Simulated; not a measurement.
# AuSc, PBEsol: a self-consistent calculation at fixed positions

Program: an electronic-structure code (development build), plane waves with its own PAW datasets. The cell is a known structure type with other elements put in, at an estimated volume. It was generated, and needn't be a real material.

## Input

Lengths are in Å, energies in eV and positions fractional. Keys for the starting density, mixing and convergence are left out.

```yaml
crystal:
  lattice:
    - [3.440549, 0.0, 0.0]
    - [0.0, 3.440549, 0.0]
    - [0.0, 0.0, 3.440549]
  atoms:
    - { symbol: Au, position: [0.0, 0.0, 0.0] }
    - { symbol: Sc, position: [0.5, 0.5, 0.5] }
kpoints:
  mp_grid: { grid: [5, 5, 5], shift: [0.0, 0.0, 0.0] }
magnetization:
  spin_polarized: false
scf:
  occupations: { method: fermi_dirac }
  lower_state_search: "off"
hamiltonian:
  pseudopotentials: { kind: paw }
  xc: pbesol
basis:
  ecutwfc: 420
```

## Result

- Free energy: -15120.0932 eV per cell, -7560.0466 eV per atom (its zero depends on the PAW datasets)
- Energy extrapolated to zero smearing: -15120.0706 eV per cell
- Valence electrons: 30
- k-points at the start of the run: 10
- Spin: not polarised

Electrons near each atom are the smooth valence density's integral over a sphere (radii in Å: Au 1.40, Sc 1.40). The spheres may overlap, only waves up to 11 Å⁻¹ are summed, and the values aren't ionic charges.

| Atom | Electrons |
|---|---|
| Au 1 | 17.88 |
| Sc 2 | 9.43 |

Long-wave Fourier components of the smooth valence density, as its integral over the cell times exp(-iG·r), in electrons:

| h k l | d, Å | Re | Im |
|---|---|---|---|
| 0 0 1 | 3.441 | 6.10 | 0.00 |
| 0 1 0 | 3.441 | 6.10 | 0.00 |
| 1 0 0 | 3.441 | 6.10 | 0.00 |
| 0 1 1 | 2.433 | 14.4 | 0.00 |
| 0 1 -1 | 2.433 | 14.4 | 0.00 |
| 1 0 1 | 2.433 | 14.4 | 0.00 |
| 1 0 -1 | 2.433 | 14.4 | 0.00 |
| 1 1 0 | 2.433 | 14.4 | 0.00 |
| 1 -1 0 | 2.433 | 14.4 | 0.00 |
| 1 1 1 | 1.986 | 2.79 | 0.00 |
| 1 1 -1 | 1.986 | 2.79 | 0.00 |
| 1 -1 1 | 1.986 | 2.79 | 0.00 |
| 1 -1 -1 | 1.986 | 2.79 | 0.00 |
| 0 0 2 | 1.720 | 8.41 | 0.00 |

This state isn't known to be the ground state.
